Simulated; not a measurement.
# Bi2Cs4Se4, a composed functional: a self-consistent calculation at fixed positions

Program: an electronic-structure code (development build), plane waves with its own PAW datasets. The cell is a known structure type with other elements put in, then strained and with its atoms displaced. It was generated, and needn't be a real material.

## Input

Lengths are in Å, energies in eV and positions fractional. Keys for the starting density, mixing and convergence are left out.

```yaml
crystal:
  lattice:
    - [8.13945, 0.067931, -0.011448]
    - [0.085736, 10.407844, 0.075372]
    - [-0.006589, 0.034374, 4.673952]
  atoms:
    - { symbol: Bi, position: [0.494879, 0.494707, 0.987648] }
    - { symbol: Bi, position: [0.016772, 0.999715, 0.01377] }
    - { symbol: Cs, position: [0.403627, 0.826982, 0.493173] }
    - { symbol: Cs, position: [0.606637, 0.160028, 0.496901] }
    - { symbol: Cs, position: [0.90551, 0.653802, 0.515775] }
    - { symbol: Cs, position: [0.142649, 0.340637, 0.50522] }
    - { symbol: Se, position: [0.242339, 0.605437, 0.977588] }
    - { symbol: Se, position: [0.7956, 0.420401, 0.05638] }
    - { symbol: Se, position: [0.735842, 0.90683, 0.029495] }
    - { symbol: Se, position: [0.272112, 0.088325, 0.035248] }
kpoints:
  mp_grid: { grid: [2, 1, 3], shift: [0, 0, 0] }
magnetization:
  spin_polarized: false
scf:
  occupations: { method: methfessel_paxton, width: 0.2275 }
hamiltonian:
  pseudopotentials: { kind: paw }
  xc: { preset: r2scan0, exx: 0.079 }
basis:
  ecutwfc: 500
```

## Result

The hybrid ran on the mesh above. Its free energy and density were then corrected to a 3×2×4 mesh, by adding the change that an r2SCAN run showed between the two meshes.

- Free energy: -69480.3509 eV per cell, -6948.0351 eV per atom (its zero depends on the PAW datasets)
- Valence electrons: 130
- k-points at the start of the run: 4
- Spin: not polarised

Electrons near each atom are the smooth valence density's integral over a sphere (radii in Å: Bi 1.40, Cs 1.40, Se 1.40). The spheres may overlap, only waves up to 11 Å⁻¹ are summed, and the values aren't ionic charges.

| Atom | Electrons |
|---|---|
| Bi 1 | 12.96 |
| Bi 2 | 13.00 |
| Cs 3 | 6.70 |
| Cs 4 | 6.70 |
| Cs 5 | 6.71 |
| Cs 6 | 6.70 |
| Se 7 | 15.21 |
| Se 8 | 15.03 |
| Se 9 | 15.07 |
| Se 10 | 15.25 |

Long-wave Fourier components of the smooth valence density, as its integral over the cell times exp(-iG·r), in electrons:

| h k l | d, Å | Re | Im |
|---|---|---|---|
| 0 1 0 | 10.406 | -0.61 | 2.24 |
| 1 0 0 | 8.139 | 0.34 | -3.54 |
| 1 1 0 | 6.463 | 6.75 | -0.81 |
| 1 -1 0 | 6.360 | 7.89 | -0.65 |
| 0 2 0 | 5.203 | 35.7 | -1.07 |
| 0 0 1 | 4.674 | 53.0 | -7.98 |
| 1 2 0 | 4.417 | -33.9 | 3.95 |
| 1 -2 0 | 4.351 | 38.1 | 1.07 |
| 0 1 1 | 4.287 | -2.52 | -2.13 |
| 0 1 -1 | 4.240 | 4.74 | 6.17 |
| 2 0 0 | 4.069 | -25.1 | 5.21 |
| 1 0 -1 | 4.058 | -3.53 | -0.08 |
| 1 0 1 | 4.048 | 7.19 | -3.04 |
| 2 1 0 | 3.811 | -8.03 | -7.79 |

This state isn't known to be the ground state.
